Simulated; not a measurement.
# SrFeO3, a composed functional: a self-consistent calculation at fixed positions

Program: an electronic-structure code (development build), plane waves with its own PAW datasets. The cell is a known structure type with other elements put in, at an estimated volume. It was generated, and needn't be a real material.

## Input

Lengths are in Å, energies in eV and positions fractional. Keys for the starting density, mixing and convergence are left out.

```yaml
crystal:
  lattice:
    - [3.818355, 0.0, 0.0]
    - [0.0, 3.818355, 0.0]
    - [0.0, 0.0, 3.818355]
  atoms:
    - { symbol: Sr, position: [0.0, 0.0, 0.0] }
    - { symbol: Fe, position: [0.5, 0.5, 0.5], spin: 4.0 }
    - { symbol: O, position: [0.5, 0.5, 0.0] }
    - { symbol: O, position: [0.0, 0.5, 0.5] }
    - { symbol: O, position: [0.5, 0.0, 0.5] }
kpoints:
  mp_grid: { grid: [5, 5, 5], shift: [0, 0, 0] }
magnetization:
  spin_polarized: true
scf:
  occupations: { method: fermi_dirac, width: 0.0231 }
hamiltonian:
  pseudopotentials: { kind: paw }
  xc: { exchange: pbe, correlation: pbe, exx: { coeff: 0.203 } }
basis:
  ecutwfc: 420
```

## Result

- Free energy: -9730.0080 eV per cell, -1946.0016 eV per atom (its zero depends on the PAW datasets)
- Energy extrapolated to zero smearing: -9730.0077 eV per cell
- Valence electrons: 44
- k-points at the start of the run: 10
- Spin: collinear
- Total spin moment of the cell: about 4.0 μB

Electrons near each atom are the smooth valence density's integral over a sphere (radii in Å: Sr 1.40, Fe 1.40, O 0.95). The spheres may overlap, only waves up to 11 Å⁻¹ are summed, and the values aren't ionic charges. The spin moments are the program's own, from other spheres that don't overlap.

| Atom | Electrons | Spin moment, μB |
|---|---|---|
| Sr 1 | 8.08 | 0.00 |
| Fe 2 | 16.66 | 3.40 |
| O 3 | 5.74 | 0.09 |
| O 4 | 5.74 | 0.09 |
| O 5 | 5.74 | 0.09 |

Long-wave Fourier components of the smooth valence density, as its integral over the cell times exp(-iG·r), in electrons:

| h k l | d, Å | Re | Im |
|---|---|---|---|
| 0 0 1 | 3.818 | -11.6 | 0.00 |
| 0 1 0 | 3.818 | -11.6 | 0.00 |
| 1 0 0 | 3.818 | -11.6 | 0.00 |
| 0 1 1 | 2.700 | 10.3 | 0.00 |
| 0 1 -1 | 2.700 | 10.3 | 0.00 |
| 1 0 1 | 2.700 | 10.3 | 0.00 |
| 1 0 -1 | 2.700 | 10.3 | 0.00 |
| 1 1 0 | 2.700 | 10.3 | 0.00 |
| 1 -1 0 | 2.700 | 10.3 | 0.00 |
| 1 1 1 | 2.204 | 4.17 | 0.00 |
| 1 1 -1 | 2.204 | 4.17 | 0.00 |
| 1 -1 1 | 2.204 | 4.17 | 0.00 |
| 1 -1 -1 | 2.204 | 4.17 | 0.00 |
| 0 0 2 | 1.909 | 18.4 | 0.00 |

This state isn't known to be the ground state.
